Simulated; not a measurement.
# AuNaBa4O8, r2SCAN: a self-consistent calculation at fixed positions

Program: an electronic-structure code (development build), plane waves with its own PAW datasets. The cell is strained, with displaced atoms. It was generated, and needn't be a real material.

## Input

Lengths are in Å, energies in eV and positions fractional. Keys for the starting density, mixing and convergence are left out.

```yaml
crystal:
  lattice:
    - [-0.029281, 5.918229, -0.005519]
    - [5.816971, -0.029281, 0.00423]
    - [2.888364, 2.951625, -7.598185]
  atoms:
    - { symbol: Au, position: [0.981631, 0.994509, 0.012569] }
    - { symbol: Na, position: [0.474931, 0.493335, 0.007077] }
    - { symbol: Ba, position: [0.613947, 0.126208, 0.762561] }
    - { symbol: Ba, position: [0.124912, 0.623802, 0.753425] }
    - { symbol: Ba, position: [0.403036, 0.895808, 0.227215] }
    - { symbol: Ba, position: [0.886136, 0.387278, 0.23327] }
    - { symbol: O, position: [0.333593, 0.342236, 0.301901] }
    - { symbol: O, position: [0.640201, 0.651751, 0.694105] }
    - { symbol: O, position: [0.259827, 0.272895, 0.46823] }
    - { symbol: O, position: [0.766118, 0.751111, 0.52057] }
    - { symbol: O, position: [0.236662, 0.237571, 0.986765] }
    - { symbol: O, position: [0.243238, 0.739848, 0.008567] }
    - { symbol: O, position: [0.780856, 0.770061, 0.989861] }
    - { symbol: O, position: [0.768102, 0.205723, 0.006716] }
kpoints:
  mp_grid: { grid: [3, 4, 3], shift: [0.5, 0.5, 0.0] }
magnetization:
  spin_polarized: false
scf:
  occupations: { method: fermi_dirac }
  lower_state_search: "off"
hamiltonian:
  pseudopotentials: { kind: paw }
  xc: r2scan
basis:
  ecutwfc: 500
```

## Result

- Free energy: -43060.5248 eV per cell, -3075.7518 eV per atom (its zero depends on the PAW datasets)
- Energy extrapolated to zero smearing: -43060.5227 eV per cell
- Valence electrons: 116
- k-points at the start of the run: 18
- Spin: not polarised

Electrons near each atom are the smooth valence density's integral over a sphere (radii in Å: Au 1.40, Na 1.40, Ba 1.40, O 0.95). The spheres may overlap, only waves up to 11 Å⁻¹ are summed, and the values aren't ionic charges.

| Atom | Electrons |
|---|---|
| Au 1 | 18.89 |
| Na 2 | 8.81 |
| Ba 3 | 7.36 |
| Ba 4 | 7.34 |
| Ba 5 | 7.39 |
| Ba 6 | 7.37 |
| O 7 | 6.05 |
| O 8 | 5.87 |
| O 9 | 5.96 |
| O 10 | 5.80 |
| O 11 | 5.73 |
| O 12 | 5.67 |
| O 13 | 5.77 |
| O 14 | 5.87 |

Long-wave Fourier components of the smooth valence density, as its integral over the cell times exp(-iG·r), in electrons:

| h k l | d, Å | Re | Im |
|---|---|---|---|
| 0 0 1 | 7.598 | 36.7 | -1.82 |
| 1 0 1 | 5.518 | 2.32 | -0.73 |
| 1 0 0 | 5.511 | 3.55 | 0.10 |
| 0 1 0 | 5.435 | 3.41 | 0.07 |
| 0 1 1 | 5.430 | 3.04 | -1.05 |
| 1 -1 0 | 4.169 | 21.3 | 4.26 |
| 1 1 1 | 4.128 | 21.1 | 4.31 |
| 1 0 2 | 3.852 | 21.8 | -0.35 |
| 1 0 -1 | 3.845 | 18.5 | 1.54 |
| 0 1 -1 | 3.822 | 20.8 | 1.05 |
| 0 1 2 | 3.817 | 21.5 | -0.31 |
| 0 0 2 | 3.799 | 23.7 | -3.30 |
| 1 -1 1 | 3.659 | 6.85 | 2.91 |
| 1 -1 -1 | 3.651 | 5.27 | 4.07 |

This state isn't known to be the ground state.
